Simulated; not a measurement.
# Ag2Ga2Se4, PBE: a self-consistent calculation at fixed positions

Program: an electronic-structure code (development build), plane waves with its own PAW datasets. The cell is strained, with displaced atoms. It was generated, and needn't be a real material.

## Input

Lengths are in Å, energies in eV and positions fractional. Keys for the starting density, mixing and convergence are left out.

```yaml
crystal:
  lattice:
    - [-0.016562, 5.900582, 0.029364]
    - [5.963419, -0.016562, 0.045394]
    - [2.932085, 2.915266, -5.440534]
  atoms:
    - { symbol: Ag, position: [0.981407, 0.016008, 0.00357] }
    - { symbol: Ag, position: [0.76737, 0.234501, 0.48308] }
    - { symbol: Ga, position: [0.486822, 0.546832, 0.984235] }
    - { symbol: Ga, position: [0.239185, 0.734873, 0.504377] }
    - { symbol: Se, position: [0.37254, 0.37058, 0.767855] }
    - { symbol: Se, position: [0.622941, 0.138401, 0.238657] }
    - { symbol: Se, position: [0.87166, 0.845971, 0.761019] }
    - { symbol: Se, position: [0.14977, 0.626453, 0.252777] }
kpoints:
  mp_grid: { grid: [4, 4, 4], shift: [0.5, 0.0, 0.0] }
magnetization:
  spin_polarized: false
scf:
  occupations: { method: fermi_dirac }
  lower_state_search: "off"
hamiltonian:
  pseudopotentials: { kind: paw }
  xc: pbe
basis:
  ecutwfc: 420
```

## Result

- Free energy: -44626.1479 eV per cell, -5578.2685 eV per atom (its zero depends on the PAW datasets)
- Energy extrapolated to zero smearing: -44626.1473 eV per cell
- Valence electrons: 128
- k-points at the start of the run: 32
- Spin: not polarised

Electrons near each atom are the smooth valence density's integral over a sphere (radii in Å: Ag 1.40, Ga 1.40, Se 1.40). The spheres may overlap, only waves up to 11 Å⁻¹ are summed, and the values aren't ionic charges.

| Atom | Electrons |
|---|---|
| Ag 1 | 18.22 |
| Ag 2 | 18.18 |
| Ga 3 | 12.18 |
| Ga 4 | 12.03 |
| Se 5 | 15.09 |
| Se 6 | 15.18 |
| Se 7 | 15.19 |
| Se 8 | 15.21 |

Long-wave Fourier components of the smooth valence density, as the integral over the cell of the density times exp(-iG·r), in electrons:

| h k l | d, Å | Re | Im |
|---|---|---|---|
| 0 0 1 | 5.477 | 3.33 | -0.83 |
| 0 1 0 | 5.271 | 3.73 | -3.02 |
| 1 0 0 | 5.216 | 5.82 | 4.70 |
| 0 1 1 | 5.204 | 0.94 | 2.91 |
| 1 0 1 | 5.173 | 1.95 | -3.49 |
| 1 -1 0 | 4.206 | -0.73 | 8.94 |
| 1 1 1 | 4.182 | 0.02 | -7.27 |
| 1 1 0 | 3.353 | 45.8 | 45.7 |
| 1 -1 1 | 3.342 | 48.8 | 50.8 |
| 1 -1 -1 | 3.330 | 43.6 | -44.5 |
| 1 1 2 | 3.296 | 42.7 | -42.4 |
| 0 1 -1 | 3.135 | 7.63 | 6.11 |
| 1 0 -1 | 3.119 | 0.44 | -2.65 |
| 0 1 2 | 3.093 | 8.27 | -7.05 |

This state isn't known to be the ground state.
